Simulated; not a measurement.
# LiPtGa2, r2SCAN with spin-orbit coupling: a self-consistent calculation at fixed positions

Program: an electronic-structure code (development build), plane waves with its own PAW datasets. The cell is strained, with displaced atoms. It was generated, and needn't be a real material.

## Input

Lengths are in Å, energies in eV and positions fractional. Keys for the starting density, mixing and convergence are left out.

```yaml
crystal:
  lattice:
    - [-0.08768, 3.015579, 3.060847]
    - [3.016659, -0.08243, 3.055597]
    - [2.981238, 2.974908, -0.04701]
  atoms:
    - { symbol: Li, position: [0.978788, 0.004564, 0.003203] }
    - { symbol: Pt, position: [0.492592, 0.525643, 0.487469] }
    - { symbol: Ga, position: [0.266754, 0.247346, 0.255136] }
    - { symbol: Ga, position: [0.764537, 0.73733, 0.764327] }
kpoints:
  mp_grid: { grid: [5, 5, 5], shift: [0.0, 0.5, 0.5] }
magnetization:
  noncollinear: true
  spin_orbit: true
scf:
  occupations: { method: fermi_dirac }
hamiltonian:
  pseudopotentials: { kind: paw_fr }
  xc: r2scan
basis:
  ecutwfc: 500
```

## Result

- Free energy: -20295.0872 eV per cell, -5073.7718 eV per atom (its zero depends on the PAW datasets)
- Energy extrapolated to zero smearing: -20295.0678 eV per cell
- Valence electrons: 47
- k-points at the start of the run: 63
- Spin: spinor wavefunctions, with every site's spin moment under 0.01 μB

Electrons near each atom are the smooth valence density's integral over a sphere (radii in Å: Li 1.40, Pt 1.40, Ga 1.40). The spheres may overlap, only waves up to 11 Å⁻¹ are summed, and the values aren't ionic charges.

| Atom | Electrons |
|---|---|
| Li 1 | 3.02 |
| Pt 2 | 17.20 |
| Ga 3 | 12.21 |
| Ga 4 | 12.21 |

Long-wave Fourier components of the smooth valence density, as its integral over the cell times exp(-iG·r), in electrons:

| h k l | d, Å | Re | Im |
|---|---|---|---|
| 1 0 0 | 3.577 | -10.7 | -0.29 |
| 0 1 0 | 3.569 | -11.0 | 1.94 |
| 0 0 1 | 3.513 | -9.77 | -1.06 |
| 1 1 1 | 3.442 | -10.0 | 0.59 |
| 1 1 0 | 3.081 | -5.45 | -0.14 |
| 0 1 1 | 3.041 | -5.46 | -0.76 |
| 1 0 1 | 3.034 | -5.30 | 4.51 |
| 1 -1 0 | 2.193 | 23.4 | -0.41 |
| 1 0 -1 | 2.183 | 23.6 | -0.55 |
| 0 1 -1 | 2.178 | 23.2 | -0.12 |
| 2 1 1 | 2.147 | 22.9 | -2.64 |
| 1 2 1 | 2.146 | 23.0 | -2.22 |
| 1 1 2 | 2.105 | 22.5 | -2.08 |
| 1 -1 -1 | 1.863 | -3.98 | -0.45 |

This state isn't known to be the ground state.
